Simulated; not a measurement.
# P2Ir2Sr, PBE: a self-consistent calculation at fixed positions

Program: an electronic-structure code (development build), plane waves with its own PAW datasets. The cell is a known structure type with other elements put in, then strained and with its atoms displaced. It was generated, and needn't be a real material.

## Input

Lengths are in Å, energies in eV and positions fractional. Keys for the starting density, mixing and convergence are left out.

```yaml
crystal:
  lattice:
    - [0.037241, 3.785613, 0.02082]
    - [3.789224, 0.037241, 0.041031]
    - [1.847869, 1.878261, -6.119942]
  atoms:
    - { symbol: P, position: [0.324633, 0.364236, 0.31848] }
    - { symbol: P, position: [0.645686, 0.663918, 0.695298] }
    - { symbol: Ir, position: [0.752492, 0.268646, 0.482844] }
    - { symbol: Ir, position: [0.241902, 0.731287, 0.505281] }
    - { symbol: Sr, position: [0.99333, 0.006947, 0.009068] }
kpoints:
  mp_grid: { grid: [5, 5, 3], shift: [0.0, 0.0, 0.0] }
magnetization:
  spin_polarized: false
scf:
  occupations: { method: tetrahedron }
  lower_state_search: "off"
hamiltonian:
  pseudopotentials: { kind: paw }
  xc: pbe
basis:
  ecutwfc: 420
```

## Result

- Free energy: -28928.1629 eV per cell, -5785.6326 eV per atom (its zero depends on the PAW datasets)
- Valence electrons: 54
- k-points at the start of the run: 38
- Spin: not polarised

Electrons near each atom are the smooth valence density's integral over a sphere (radii in Å: P 1.39, Ir 1.40, Sr 1.40). The spheres may overlap, only waves up to 11 Å⁻¹ are summed, and the values aren't ionic charges.

| Atom | Electrons |
|---|---|
| P 1 | 6.29 |
| P 2 | 5.62 |
| Ir 3 | 16.89 |
| Ir 4 | 16.92 |
| Sr 5 | 8.06 |

Long-wave Fourier components of the smooth valence density, as the integral over the cell of the density times exp(-iG·r), in electrons:

| h k l | d, Å | Re | Im |
|---|---|---|---|
| 0 0 1 | 6.149 | -24.5 | -1.44 |
| 0 1 0 | 3.642 | -0.15 | 0.00 |
| 1 0 0 | 3.628 | 3.69 | -0.01 |
| 1 0 1 | 3.607 | 3.50 | -0.18 |
| 0 1 1 | 3.599 | 4.01 | -0.17 |
| 0 0 2 | 3.075 | 21.9 | 1.23 |
| 0 1 -1 | 2.812 | 10.7 | -0.21 |
| 1 0 -1 | 2.796 | 5.17 | 0.87 |
| 1 0 2 | 2.766 | 4.98 | -0.47 |
| 0 1 2 | 2.753 | 7.24 | -1.12 |
| 1 1 1 | 2.704 | -11.0 | -1.36 |
| 1 -1 0 | 2.652 | -10.9 | 0.56 |
| 1 1 0 | 2.496 | 18.9 | 0.31 |
| 1 1 2 | 2.455 | 18.5 | 1.14 |

This state isn't known to be the ground state.
